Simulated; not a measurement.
# N2Ti2I2, a composed functional: a self-consistent calculation at fixed positions

Program: an electronic-structure code (development build), plane waves with its own PAW datasets. The cell is strained, with displaced atoms. It was generated, and needn't be a real material.

## Input

Lengths are in Å, energies in eV and positions fractional. Keys for the starting density, mixing and convergence are left out.

```yaml
crystal:
  lattice:
    - [4.032984, -0.009359, -0.020499]
    - [-0.008348, 3.537105, -0.007251]
    - [-0.046579, -0.018474, 9.000092]
  atoms:
    - { symbol: "N", position: [0.943093, 0.925638, 0.929713] }
    - { symbol: "N", position: [0.474848, 0.537585, 0.088895] }
    - { symbol: Ti, position: [0.037433, 0.47754, 0.084358] }
    - { symbol: Ti, position: [0.488856, 0.009718, 0.908397] }
    - { symbol: I, position: [0.982719, 0.921808, 0.336779] }
    - { symbol: I, position: [0.520281, 0.535368, 0.669434] }
kpoints:
  mp_grid: { grid: [5, 5, 2], shift: [0.5, 0.0, 0.0] }
magnetization:
  spin_polarized: false
scf:
  occupations: { method: methfessel_paxton, width: 0.0665 }
  lower_state_search: "off"
hamiltonian:
  pseudopotentials: { kind: paw }
  xc:
    exchange: { pbe: { weight: 1.0, kappa: 0.967, mu: 0.187 } }
    correlation: pbe
basis:
  ecutwfc: 420
```

## Result

- Free energy: -20721.8868 eV per cell, -3453.6478 eV per atom (its zero depends on the PAW datasets)
- Energy extrapolated to zero smearing: -20721.8869 eV per cell
- Valence electrons: 68
- k-points at the start of the run: 26
- Spin: not polarised

Electrons near each atom are the smooth valence density's integral over a sphere (radii in Å: N 1.02, Ti 1.40, I 1.40). The spheres may overlap, only waves up to 11 Å⁻¹ are summed, and the values aren't ionic charges.

| Atom | Electrons |
|---|---|
| N 1 | 4.83 |
| N 2 | 4.83 |
| Ti 3 | 11.40 |
| Ti 4 | 11.14 |
| I 5 | 15.10 |
| I 6 | 15.12 |

Long-wave Fourier components of the smooth valence density, as its integral over the cell times exp(-iG·r), in electrons:

| h k l | d, Å | Re | Im |
|---|---|---|---|
| 0 0 1 | 9.000 | 11.4 | 0.21 |
| 0 0 2 | 4.500 | -0.36 | 0.37 |
| 1 0 0 | 4.033 | -0.39 | 1.05 |
| 1 0 -1 | 3.694 | 1.48 | 22.3 |
| 1 0 1 | 3.666 | -2.18 | -27.8 |
| 0 1 0 | 3.537 | -1.33 | 9.02 |
| 0 1 -1 | 3.297 | -1.81 | 3.30 |
| 0 1 1 | 3.287 | 1.70 | -9.08 |
| 1 0 -2 | 3.019 | 4.13 | -12.0 |
| 0 0 3 | 3.000 | 19.5 | -1.42 |
| 1 0 2 | 2.988 | -0.63 | 8.42 |
| 0 1 -2 | 2.786 | 4.05 | -34.9 |
| 0 1 2 | 2.775 | -2.15 | 29.7 |
| 1 -1 0 | 2.665 | 10.8 | -0.06 |

This state isn't known to be the ground state.
